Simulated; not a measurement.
# Se7SAu8, PBE: a self-consistent calculation at fixed positions

Program: an electronic-structure code (development build), plane waves with its own PAW datasets. The cell is a crystal's, with a point defect. It was generated, and needn't be a real material.

## Input

Lengths are in Å, energies in eV and positions fractional. Keys for the starting density, mixing and convergence are left out.

```yaml
crystal:
  lattice:
    - [2.498331, 1.89802, 5.954082]
    - [8.524509, -3.660641, -0.040719]
    - [4.304312, 5.586892, 0.015746]
  atoms:
    - { symbol: Se, position: [0.721933, 0.438843, 0.742385] }
    - { symbol: Se, position: [0.729517, 0.934957, 0.711883] }
    - { symbol: S, position: [0.721001, 0.199543, 0.226759] }
    - { symbol: Se, position: [0.763268, 0.675601, 0.207113] }
    - { symbol: Se, position: [0.270793, 0.313535, 0.758422] }
    - { symbol: Se, position: [0.240892, 0.814589, 0.793842] }
    - { symbol: Se, position: [0.290419, 0.05256, 0.310425] }
    - { symbol: Se, position: [0.267089, 0.574249, 0.277699] }
    - { symbol: Au, position: [0.498885, 0.998869, 0.474373] }
    - { symbol: Au, position: [0.505678, 0.4975, 0.453155] }
    - { symbol: Au, position: [0.489961, 0.250495, 0.00869] }
    - { symbol: Au, position: [0.480523, 0.733193, 0.998471] }
    - { symbol: Au, position: [0.003178, 0.988353, 0.971524] }
    - { symbol: Au, position: [0.983694, 0.498883, 0.03352] }
    - { symbol: Au, position: [0.018307, 0.242602, 0.495995] }
    - { symbol: Au, position: [0.977901, 0.750473, 0.522072] }
kpoints:
  mp_grid: { grid: [3, 2, 3], shift: [0.0, 0.0, 0.0] }
magnetization:
  spin_polarized: true
scf:
  occupations: { method: fermi_dirac }
hamiltonian:
  pseudopotentials: { kind: paw }
  xc: pbe
total_charge: 1
basis:
  ecutwfc: 420
```

## Result

- Free energy: -144387.6681 eV per cell, -9024.2293 eV per atom (its zero depends on the PAW datasets)
- Energy extrapolated to zero smearing: -144387.5870 eV per cell
- Valence electrons: 269
- k-points at the start of the run: 10
- Spin: collinear, with every site's spin moment under 0.01 μB

Electrons near each atom are the smooth valence density's integral over a sphere (radii in Å: Se 1.40, S 1.32, Au 1.40). The spheres may overlap, only waves up to 11 Å⁻¹ are summed, and the values aren't ionic charges.

| Atom | Electrons |
|---|---|
| Se 1 | 14.85 |
| Se 2 | 15.06 |
| S 3 | 5.11 |
| Se 4 | 15.33 |
| Se 5 | 14.84 |
| Se 6 | 15.24 |
| Se 7 | 15.58 |
| Se 8 | 15.33 |
| Au 9 | 18.15 |
| Au 10 | 17.94 |
| Au 11 | 17.84 |
| Au 12 | 17.96 |
| Au 13 | 17.87 |
| Au 14 | 17.95 |
| Au 15 | 17.73 |
| Au 16 | 17.84 |

Long-wave Fourier components of the smooth valence density, as its integral over the cell times exp(-iG·r), in electrons:

| h k l | d, Å | Re | Im |
|---|---|---|---|
| 0 1 0 | 8.909 | -5.49 | 11.5 |
| 0 0 1 | 6.202 | -2.28 | 3.40 |
| 1 0 0 | 5.951 | -10.2 | -10.0 |
| 1 0 1 | 5.634 | -6.81 | 9.44 |
| 0 1 1 | 5.546 | -2.39 | 18.7 |
| 1 1 1 | 5.501 | 2.88 | 11.4 |
| 1 1 0 | 5.280 | -8.15 | -1.65 |
| 0 1 -1 | 4.731 | -14.0 | -5.84 |
| 1 -1 0 | 4.673 | 10.8 | -13.6 |
| 0 2 0 | 4.454 | 7.53 | 4.77 |
| 1 -1 1 | 4.258 | -5.80 | -1.97 |
| 1 2 1 | 4.089 | 72.0 | 23.0 |
| 0 2 1 | 3.946 | -76.1 | -11.9 |
| 1 2 0 | 3.815 | -11.1 | 13.4 |

This state isn't known to be the ground state.
